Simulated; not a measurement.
# SrAu5, r2SCAN: a self-consistent calculation at fixed positions

Program: an electronic-structure code (development build), plane waves with its own PAW datasets. The cell is strained, with displaced atoms. It was generated, and needn't be a real material.

## Input

Lengths are in Å, energies in eV and positions fractional. Keys for the starting density, mixing and convergence are left out.

```yaml
crystal:
  lattice:
    - [2.835965, 5.004408, 0.002614]
    - [-2.737021, 4.947282, 0.058841]
    - [-0.046125, 0.029106, 4.691864]
  atoms:
    - { symbol: Sr, position: [0.018705, 0.994595, 0.037284] }
    - { symbol: Au, position: [0.339747, 0.320699, 0.984794] }
    - { symbol: Au, position: [0.662299, 0.676878, 0.997073] }
    - { symbol: Au, position: [0.510782, 0.496045, 0.465041] }
    - { symbol: Au, position: [0.515937, 0.99857, 0.489598] }
    - { symbol: Au, position: [0.004216, 0.515815, 0.498798] }
kpoints:
  mp_grid: { grid: [4, 4, 4], shift: [0.0, 0.5, 0.5] }
magnetization:
  spin_polarized: false
scf:
  occupations: { method: fermi_dirac }
  lower_state_search: "off"
hamiltonian:
  pseudopotentials: { kind: paw }
  xc: r2scan
basis:
  ecutwfc: 500
```

## Result

- Free energy: -69375.3852 eV per cell, -11562.5642 eV per atom (its zero depends on the PAW datasets)
- Energy extrapolated to zero smearing: -69375.3450 eV per cell
- Valence electrons: 105
- k-points at the start of the run: 32
- Spin: not polarised

Electrons near each atom are the smooth valence density's integral over a sphere (radii in Å: Sr 1.40, Au 1.40). The spheres may overlap, only waves up to 11 Å⁻¹ are summed, and the values aren't ionic charges.

| Atom | Electrons |
|---|---|
| Sr 1 | 7.98 |
| Au 2 | 17.87 |
| Au 3 | 17.88 |
| Au 4 | 17.87 |
| Au 5 | 17.92 |
| Au 6 | 17.88 |

Long-wave Fourier components of the smooth valence density, as the integral over the cell of the density times exp(-iG·r), in electrons:

| h k l | d, Å | Re | Im |
|---|---|---|---|
| 1 1 0 | 4.975 | -25.4 | 2.14 |
| 1 0 0 | 4.904 | -25.3 | 1.50 |
| 0 1 0 | 4.819 | -22.3 | 1.44 |
| 0 0 1 | 4.691 | -8.43 | -4.34 |
| 1 1 1 | 3.435 | 3.47 | -6.73 |
| 1 0 -1 | 3.409 | 2.94 | -3.86 |
| 0 1 1 | 3.402 | 7.30 | -0.74 |
| 1 1 -1 | 3.392 | 5.38 | 1.14 |
| 1 0 1 | 3.370 | 4.84 | -0.70 |
| 0 1 -1 | 3.323 | 5.40 | -1.16 |
| 2 1 0 | 2.876 | 15.4 | -0.13 |
| 1 2 0 | 2.825 | 14.9 | -1.36 |
| 1 -1 0 | 2.786 | 14.9 | -1.54 |
| 2 2 0 | 2.487 | 23.6 | -5.60 |

This state isn't known to be the ground state.
